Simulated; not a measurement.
# In2N2Ho6, PBE +U: a self-consistent calculation at fixed positions

Program: an electronic-structure code (development build), plane waves with its own PAW datasets. The cell matches entry 1533899 of the Crystallography Open Database, at 0.993 times its volume per atom.

## Input

Lengths are in Å, energies in eV and positions fractional. Keys for the starting density, mixing and convergence are left out.

```yaml
crystal:
  lattice:
    - [4.74934342, 4.74934342, 0.0]
    - [0.0, 4.74934342, 4.74934342]
    - [4.74934342, 0.0, 4.74934342]
  atoms:
    - { symbol: In, position: [0.0, 0.0, 0.0] }
    - { symbol: In, position: [0.5, 0.5, 0.5] }
    - { symbol: "N", position: [0.25, 0.25, 0.25] }
    - { symbol: "N", position: [0.75, 0.75, 0.75] }
    - { symbol: Ho, position: [0.0, 0.5, 0.5], spin: 4.0 }
    - { symbol: Ho, position: [0.5, 0.0, 0.0], spin: 4.0 }
    - { symbol: Ho, position: [0.0, 0.5, 0.0], spin: 4.0 }
    - { symbol: Ho, position: [0.5, 0.0, 0.5], spin: 4.0 }
    - { symbol: Ho, position: [0.0, 0.0, 0.5], spin: 4.0 }
    - { symbol: Ho, position: [0.5, 0.5, 0.0], spin: 4.0 }
kpoints:
  mp_grid: { grid: [4, 4, 4], shift: [0.0, 0.0, 0.0] }
magnetization:
  spin_polarized: true
scf:
  occupations: { method: gaussian, width: 0.0113 }
hamiltonian:
  pseudopotentials: { kind: paw }
  xc: pbe
  hubbard: { projectors: atomic, sites: [{ species: Ho, l: f, u_eff: 2.78 }] }
basis:
  ecutwfc: 420
```

## Result

- Free energy: -79886.0810 eV per cell, -7988.6081 eV per atom (its zero depends on the PAW datasets)
- Energy extrapolated to zero smearing: -79886.0805 eV per cell
- Valence electrons: 162
- k-points at the start of the run: 36 (the crystal's symmetry wasn't imposed)
- Spin: collinear
- Total spin moment of the cell: about 23.0 μB

Electrons near each atom are the smooth valence density's integral over a sphere (radii in Å: In 1.40, N 1.02, Ho 1.40). The spheres may overlap, only waves up to 11 Å⁻¹ are summed, and the values aren't ionic charges. The spin moments are the program's own, from other spheres that don't overlap.

| Atom | Electrons | Spin moment, μB |
|---|---|---|
| In 1 | 11.60 | -0.03 |
| In 2 | 11.60 | -0.03 |
| N 3 | 4.90 | -0.03 |
| N 4 | 4.90 | -0.03 |
| Ho 5 | 18.94 | 3.79 |
| Ho 6 | 18.94 | 3.79 |
| Ho 7 | 18.94 | 3.79 |
| Ho 8 | 18.94 | 3.79 |
| Ho 9 | 18.96 | 3.74 |
| Ho 10 | 18.96 | 3.74 |

Long-wave Fourier components of the smooth valence density, as its integral over the cell times exp(-iG·r), in electrons:

| h k l | d, Å | Re | Im |
|---|---|---|---|
| 0 1 1 | 4.749 | -22.3 | 0.00 |
| 1 0 1 | 4.749 | -22.3 | 0.00 |
| 1 1 0 | 4.749 | -22.3 | 0.00 |
| 0 1 -1 | 3.358 | -4.66 | 0.00 |
| 1 0 -1 | 3.358 | -4.66 | 0.00 |
| 1 1 2 | 3.358 | -4.58 | 0.00 |
| 1 -1 0 | 3.358 | -4.58 | 0.00 |
| 1 2 1 | 3.358 | -4.66 | 0.00 |
| 2 1 1 | 3.358 | -4.66 | 0.00 |
| 0 0 2 | 2.742 | 82.9 | 0.00 |
| 0 2 0 | 2.742 | 82.9 | 0.00 |
| 2 0 0 | 2.742 | 82.9 | 0.00 |
| 2 2 2 | 2.742 | 82.9 | 0.00 |
| 0 2 2 | 2.375 | 84.2 | 0.00 |

This state isn't known to be the ground state. An open f shell has many self-consistent states, and a run often ends in a higher one.
